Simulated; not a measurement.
# Ge3Pd3Mn3, PBE: a self-consistent calculation at fixed positions

Program: an electronic-structure code (development build), plane waves with its own PAW datasets. The cell is strained, with displaced atoms. It was generated, and needn't be a real material.

## Input

Lengths are in Å, energies in eV and positions fractional. Keys for the starting density, mixing and convergence are left out.

```yaml
crystal:
  lattice:
    - [3.282264, 5.87147, -0.004635]
    - [-3.206874, 5.827944, 0.017163]
    - [-0.011744, 0.003897, 3.508891]
  atoms:
    - { symbol: Ge, position: [0.356174, 0.314746, 0.934141] }
    - { symbol: Ge, position: [0.646704, 0.614709, 0.045994] }
    - { symbol: Ge, position: [0.003603, 0.025935, 0.412797] }
    - { symbol: Pd, position: [0.219397, 0.766752, 0.059002] }
    - { symbol: Pd, position: [0.762093, 0.973096, 0.97206] }
    - { symbol: Pd, position: [0.052822, 0.267406, 0.065974] }
    - { symbol: Mn, position: [0.634701, 0.413452, 0.447488] }
    - { symbol: Mn, position: [0.383526, 0.997028, 0.479782] }
    - { symbol: Mn, position: [0.988121, 0.588984, 0.519086] }
kpoints:
  mp_grid: { grid: [3, 3, 5], shift: [0.0, 0.5, 0.5] }
magnetization:
  spin_polarized: false
scf:
  occupations: { method: fermi_dirac, width: 0.0605 }
  lower_state_search: "off"
hamiltonian:
  pseudopotentials: { kind: paw }
  xc: pbe
basis:
  ecutwfc: 420
```

## Result

- Free energy: -45494.2060 eV per cell, -5054.9118 eV per atom (its zero depends on the PAW datasets)
- Energy extrapolated to zero smearing: -45494.0938 eV per cell
- Valence electrons: 141
- k-points at the start of the run: 23
- Spin: not polarised

Electrons near each atom are the smooth valence density's integral over a sphere (radii in Å: Ge 1.40, Pd 1.40, Mn 1.40). The spheres may overlap, only waves up to 11 Å⁻¹ are summed, and the values aren't ionic charges.

| Atom | Electrons |
|---|---|
| Ge 1 | 13.22 |
| Ge 2 | 13.68 |
| Ge 3 | 14.32 |
| Pd 4 | 17.88 |
| Pd 5 | 17.45 |
| Pd 6 | 17.92 |
| Mn 7 | 14.91 |
| Mn 8 | 14.46 |
| Mn 9 | 14.33 |

Long-wave Fourier components of the smooth valence density, as its integral over the cell times exp(-iG·r), in electrons:

| h k l | d, Å | Re | Im |
|---|---|---|---|
| 1 1 0 | 5.849 | 4.10 | -7.88 |
| 1 0 0 | 5.706 | 10.9 | -2.93 |
| 0 1 0 | 5.643 | 4.10 | -2.11 |
| 0 0 1 | 3.509 | 14.1 | -15.8 |
| 2 1 0 | 3.362 | -3.00 | 6.06 |
| 1 2 0 | 3.323 | 0.18 | 16.1 |
| 1 -1 0 | 3.244 | 8.46 | -7.19 |
| 1 1 1 | 3.012 | -16.1 | -4.45 |
| 1 1 -1 | 3.006 | 15.1 | 20.5 |
| 1 0 -1 | 2.995 | -1.39 | 3.08 |
| 0 1 1 | 2.989 | 0.97 | -0.92 |
| 1 0 1 | 2.982 | -3.37 | -9.66 |
| 0 1 -1 | 2.970 | -1.85 | 2.72 |
| 2 2 0 | 2.925 | 1.92 | -5.59 |

This state isn't known to be the ground state.
